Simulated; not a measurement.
# S4O15Mn4, r2SCAN: a self-consistent calculation at fixed positions

Program: an electronic-structure code (development build), plane waves with its own PAW datasets. The cell is a crystal's, with a point defect. It was generated, and needn't be a real material.

## Input

Lengths are in Å, energies in eV and positions fractional. Keys for the starting density, mixing and convergence are left out.

```yaml
crystal:
  lattice:
    - [2.644403, 4.139373, 6.641631]
    - [2.524967, -4.011247, -0.029339]
    - [2.536338, 3.968749, -6.499836]
  atoms:
    - { symbol: S, position: [0.302059, 0.648901, 0.053509] }
    - { symbol: S, position: [0.810526, 0.629791, 0.563397] }
    - { symbol: S, position: [0.190719, 0.330984, 0.441462] }
    - { symbol: S, position: [0.689252, 0.349427, 0.946704] }
    - { symbol: O, position: [0.146027, 0.735082, 0.094091] }
    - { symbol: O, position: [0.670877, 0.750995, 0.606433] }
    - { symbol: O, position: [0.144335, 0.241505, 0.590668] }
    - { symbol: O, position: [0.654384, 0.259828, 0.102348] }
    - { symbol: O, position: [0.374934, 0.268647, 0.439891] }
    - { symbol: O, position: [0.842661, 0.246549, 0.917734] }
    - { symbol: O, position: [0.859735, 0.748145, 0.404171] }
    - { symbol: Mn, position: [0.020563, 0.995191, 0.012195] }
    - { symbol: Mn, position: [0.483155, 0.953817, 0.502893] }
    - { symbol: Mn, position: [0.252782, 0.993146, 0.759927] }
    - { symbol: Mn, position: [0.763549, 0.97858, 0.251034] }
    - { symbol: O, position: [0.464666, 0.795505, 0.240385] }
    - { symbol: O, position: [0.97563, 0.755684, 0.719844] }
    - { symbol: O, position: [0.000886, 0.222422, 0.252054] }
    - { symbol: O, position: [0.515427, 0.234639, 0.783774] }
    - { symbol: O, position: [0.2869, 0.747513, 0.532482] }
    - { symbol: O, position: [0.759575, 0.717574, 0.004976] }
    - { symbol: O, position: [0.221264, 0.274962, 0.952314] }
    - { symbol: O, position: [0.734801, 0.26613, 0.495926] }
kpoints:
  mp_grid: { grid: [3, 4, 3], shift: [0.0, 0.5, 0.5] }
magnetization:
  spin_polarized: false
scf:
  occupations: { method: fermi_dirac }
  lower_state_search: "off"
hamiltonian:
  pseudopotentials: { kind: paw }
  xc: r2scan
basis:
  ecutwfc: 500
```

## Result

- Free energy: -27749.6072 eV per cell, -1206.5047 eV per atom (its zero depends on the PAW datasets)
- Energy extrapolated to zero smearing: -27749.2676 eV per cell
- Valence electrons: 174
- k-points at the start of the run: 18
- Spin: not polarised

Electrons near each atom are the smooth valence density's integral over a sphere (radii in Å: S 1.32, O 0.95, Mn 1.40). The spheres may overlap, only waves up to 11 Å⁻¹ are summed, and the values aren't ionic charges.

| Atom | Electrons |
|---|---|
| S 1 | 7.73 |
| S 2 | 9.36 |
| S 3 | 7.72 |
| S 4 | 9.32 |
| O 5 | 5.89 |
| O 6 | 5.91 |
| O 7 | 5.91 |
| O 8 | 5.92 |
| O 9 | 5.74 |
| O 10 | 5.87 |
| O 11 | 5.79 |
| Mn 12 | 14.55 |
| Mn 13 | 14.97 |
| Mn 14 | 14.52 |
| Mn 15 | 14.49 |
| O 16 | 5.90 |
| O 17 | 6.09 |
| O 18 | 5.75 |
| O 19 | 5.98 |
| O 20 | 5.77 |
| O 21 | 5.86 |
| O 22 | 5.86 |
| O 23 | 5.85 |

Long-wave Fourier components of the smooth valence density, as its integral over the cell times exp(-iG·r), in electrons:

| h k l | d, Å | Re | Im |
|---|---|---|---|
| 1 0 0 | 7.347 | 4.49 | 2.82 |
| 0 0 1 | 7.165 | -3.82 | -0.94 |
| 1 0 -1 | 6.569 | 4.53 | 4.37 |
| 1 -1 0 | 4.469 | 4.02 | -4.62 |
| 0 1 -1 | 4.427 | -4.44 | -5.72 |
| 1 0 1 | 4.351 | 40.8 | 1.10 |
| 0 1 0 | 4.287 | 39.1 | 0.27 |
| 1 -1 1 | 4.031 | 45.0 | -3.84 |
| 2 0 -1 | 3.955 | -6.02 | -9.68 |
| 1 0 -2 | 3.869 | 0.84 | -0.27 |
| 2 0 0 | 3.674 | -19.1 | 0.54 |
| 1 1 -1 | 3.590 | 19.9 | 9.83 |
| 1 -1 -1 | 3.590 | -21.8 | -6.55 |
| 0 0 2 | 3.583 | 22.5 | -6.49 |

This state isn't known to be the ground state.
